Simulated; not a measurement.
# Os2Ga4, HSE06: a self-consistent calculation at fixed positions

Program: an electronic-structure code (development build), plane waves with its own PAW datasets. The cell is strained, with displaced atoms. It was generated, and needn't be a real material.

## Input

Lengths are in Å, energies in eV and positions fractional. Keys for the starting density, mixing and convergence are left out.

```yaml
crystal:
  lattice:
    - [0.034153, 4.548421, -0.038277]
    - [-0.093001, -2.309528, 4.288508]
    - [4.060347, 2.303904, -0.090679]
  atoms:
    - { symbol: Os, position: [0.965261, 0.97163, 0.97747], spin: 2.0 }
    - { symbol: Os, position: [0.241103, 0.498446, 0.528276], spin: 2.0 }
    - { symbol: Ga, position: [0.675192, 0.926104, 0.636398] }
    - { symbol: Ga, position: [0.294848, 0.002472, 0.390621] }
    - { symbol: Ga, position: [0.572604, 0.535016, 0.83533] }
    - { symbol: Ga, position: [0.806917, 0.423985, 0.193235] }
kpoints:
  mp_grid: { grid: [3, 3, 3], shift: [0, 0, 0] }
magnetization:
  spin_polarized: true
scf:
  occupations: { method: fermi_dirac }
hamiltonian:
  pseudopotentials: { kind: paw }
  xc: hse06
basis:
  ecutwfc: 420
```

## Result

The hybrid ran on the mesh above. Its free energy and density were then corrected to a 5×4×5 mesh, by adding the change that a PBE run showed between the two meshes.

- Free energy: -37902.9061 eV per cell, -6317.1510 eV per atom (its zero depends on the PAW datasets)
- Valence electrons: 84
- k-points at the start of the run: 14
- Spin: collinear, with every site's spin moment under 0.01 μB

Electrons near each atom are the smooth valence density's integral over a sphere (radii in Å: Os 1.40, Ga 1.40). The spheres may overlap, only waves up to 11 Å⁻¹ are summed, and the values aren't ionic charges.

| Atom | Electrons |
|---|---|
| Os 1 | 15.31 |
| Os 2 | 15.36 |
| Ga 3 | 13.17 |
| Ga 4 | 12.96 |
| Ga 5 | 13.08 |
| Ga 6 | 12.77 |

Long-wave Fourier components of the smooth valence density, as its integral over the cell times exp(-iG·r), in electrons:

| h k l | d, Å | Re | Im |
|---|---|---|---|
| 0 1 0 | 4.267 | 0.14 | 4.07 |
| 0 0 1 | 4.041 | -5.83 | 4.21 |
| 1 -1 1 | 3.658 | -4.29 | 5.56 |
| 1 0 0 | 3.581 | -1.71 | 4.62 |
| 1 -1 0 | 3.572 | 9.84 | 2.52 |
| 1 0 1 | 3.570 | 5.30 | 8.94 |
| 0 1 -1 | 2.987 | 7.34 | -1.28 |
| 0 1 1 | 2.884 | -11.0 | -1.31 |
| 1 -2 1 | 2.351 | -2.75 | -1.19 |
| 1 1 0 | 2.309 | 4.10 | -6.27 |
| 1 -2 0 | 2.303 | 7.97 | -5.92 |
| 1 1 1 | 2.282 | 2.78 | -4.41 |
| 2 -1 1 | 2.274 | 1.29 | -6.43 |
| 1 -1 2 | 2.273 | 21.3 | 18.6 |

This state isn't known to be the ground state.
